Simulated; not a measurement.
# CuO4Tb2, LDA: a self-consistent calculation at fixed positions

Program: an electronic-structure code (development build), plane waves with its own PAW datasets. The cell is a known structure type with other elements put in, at an estimated volume. It was generated, and needn't be a real material.

## Input

Lengths are in Å, energies in eV and positions fractional. Keys for the starting density, mixing and convergence are left out.

```yaml
crystal:
  lattice:
    - [0.0, 3.858439, 0.0]
    - [3.858439, 0.0, 0.0]
    - [1.92922, 1.92922, -5.948123]
  atoms:
    - { symbol: Cu, position: [0.0, 0.0, 0.0] }
    - { symbol: O, position: [0.5, 0.0, 0.0] }
    - { symbol: O, position: [0.0, 0.5, 0.0] }
    - { symbol: O, position: [0.75, 0.25, 0.5] }
    - { symbol: O, position: [0.25, 0.75, 0.5] }
    - { symbol: Tb, position: [0.3512, 0.3512, 0.2976] }
    - { symbol: Tb, position: [0.6488, 0.6488, 0.7024] }
kpoints:
  mp_grid: { grid: [5, 5, 3], shift: [0.0, 0.0, 0.0] }
magnetization:
  spin_polarized: false
scf:
  occupations: { method: methfessel_paxton, width: 0.0155 }
  lower_state_search: "off"
hamiltonian:
  pseudopotentials: { kind: paw }
  xc: lda
basis:
  ecutwfc: 420
```

## Result

- Free energy: -28241.5988 eV per cell, -4034.5141 eV per atom (its zero depends on the PAW datasets)
- Energy extrapolated to zero smearing: -28241.5987 eV per cell
- Valence electrons: 81
- k-points at the start of the run: 24
- Spin: not polarised

Electrons near each atom are the smooth valence density's integral over a sphere (radii in Å: Cu 1.40, O 0.95, Tb 1.40). The spheres may overlap, only waves up to 11 Å⁻¹ are summed, and the values aren't ionic charges.

| Atom | Electrons |
|---|---|
| Cu 1 | 19.26 |
| O 2 | 5.62 |
| O 3 | 5.62 |
| O 4 | 5.64 |
| O 5 | 5.64 |
| Tb 6 | 16.96 |
| Tb 7 | 16.96 |

Long-wave Fourier components of the smooth valence density, as the integral over the cell of the density times exp(-iG·r), in electrons:

| h k l | d, Å | Re | Im |
|---|---|---|---|
| 0 0 1 | 5.948 | 7.83 | 0.00 |
| 0 1 0 | 3.670 | -0.19 | 0.00 |
| 0 1 1 | 3.670 | -0.19 | 0.00 |
| 1 0 0 | 3.670 | -0.19 | 0.00 |
| 1 0 1 | 3.670 | -0.19 | 0.00 |
| 0 0 2 | 2.974 | 13.2 | 0.00 |
| 0 1 2 | 2.765 | 34.5 | 0.00 |
| 0 1 -1 | 2.765 | 34.5 | 0.00 |
| 1 0 2 | 2.765 | 34.5 | 0.00 |
| 1 0 -1 | 2.765 | 34.5 | 0.00 |
| 1 1 1 | 2.728 | 18.5 | 0.00 |
| 1 -1 0 | 2.728 | 18.5 | 0.00 |
| 1 1 0 | 2.480 | 7.43 | 0.00 |
| 1 1 2 | 2.480 | 7.43 | 0.00 |

This state isn't known to be the ground state. Spin polarisation was switched off, and a magnetic state may lie much lower.
